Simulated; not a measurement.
# Ti2CaS2, r2SCAN0: a self-consistent calculation at fixed positions

Program: an electronic-structure code (development build), plane waves with its own PAW datasets. The cell is a known structure type with other elements put in, at an estimated volume. It was generated, and needn't be a real material.

## Input

Lengths are in Å, energies in eV and positions fractional. Keys for the starting density, mixing and convergence are left out.

```yaml
crystal:
  lattice:
    - [1.98762603, 3.4426688, 0.0]
    - [-1.98762603, 3.4426688, 0.0]
    - [0.0, 0.0, 6.58136202]
  atoms:
    - { symbol: Ti, position: [0.3333, 0.3334, 0.37649], spin: 1.0 }
    - { symbol: Ti, position: [0.6667, 0.6666, 0.62351], spin: 1.0 }
    - { symbol: Ca, position: [0.0, 0.0, 0.0] }
    - { symbol: S, position: [0.3333, 0.3334, 0.7463] }
    - { symbol: S, position: [0.6667, 0.6666, 0.2537] }
kpoints:
  mp_grid: { grid: [5, 5, 3], shift: [0, 0, 0] }
magnetization:
  spin_polarized: true
scf:
  occupations: { method: methfessel_paxton, width: 0.0206 }
hamiltonian:
  pseudopotentials: { kind: paw }
  xc: r2scan0
basis:
  ecutwfc: 500
```

## Result

- Free energy: -8645.5191 eV per cell, -1729.1038 eV per atom (its zero depends on the PAW datasets)
- Energy extrapolated to zero smearing: -8645.5191 eV per cell
- Valence electrons: 46
- k-points at the start of the run: 24
- Spin: collinear
- Total spin moment of the cell: about -0.2 μB

Electrons near each atom are the smooth valence density's integral over a sphere (radii in Å: Ti 1.40, Ca 1.40, S 1.32). The spheres may overlap, only waves up to 11 Å⁻¹ are summed, and the values aren't ionic charges. The spin moments are the program's own, from other spheres that don't overlap.

| Atom | Electrons | Spin moment, μB |
|---|---|---|
| Ti 1 | 11.16 | -1.09 |
| Ti 2 | 11.17 | 1.01 |
| Ca 3 | 8.53 | -0.03 |
| S 4 | 5.67 | 0.00 |
| S 5 | 5.68 | 0.01 |

Long-wave Fourier components of the smooth valence density, as its integral over the cell times exp(-iG·r), in electrons:

| h k l | d, Å | Re | Im |
|---|---|---|---|
| 0 0 1 | 6.581 | -6.91 | 0.00 |
| 0 1 0 | 3.443 | -5.12 | 0.00 |
| 1 1 0 | 3.443 | -5.11 | 0.00 |
| 1 0 0 | 3.443 | -5.11 | 0.00 |
| 0 0 2 | 3.291 | 0.37 | -0.01 |
| 0 1 1 | 3.050 | 6.75 | 0.00 |
| 0 1 -1 | 3.050 | 15.3 | -0.02 |
| 1 1 1 | 3.050 | 15.3 | 0.02 |
| 1 1 -1 | 3.050 | 6.75 | 0.00 |
| 1 0 1 | 3.050 | 6.75 | 0.00 |
| 1 0 -1 | 3.050 | 15.3 | -0.02 |
| 0 1 2 | 2.379 | 16.1 | 0.00 |
| 0 1 -2 | 2.379 | -4.23 | -0.01 |
| 1 1 2 | 2.379 | -4.23 | 0.01 |

This state isn't known to be the ground state. A hybrid can settle in a wrong state on a partly filled d or f shell, so these values are doubtful.
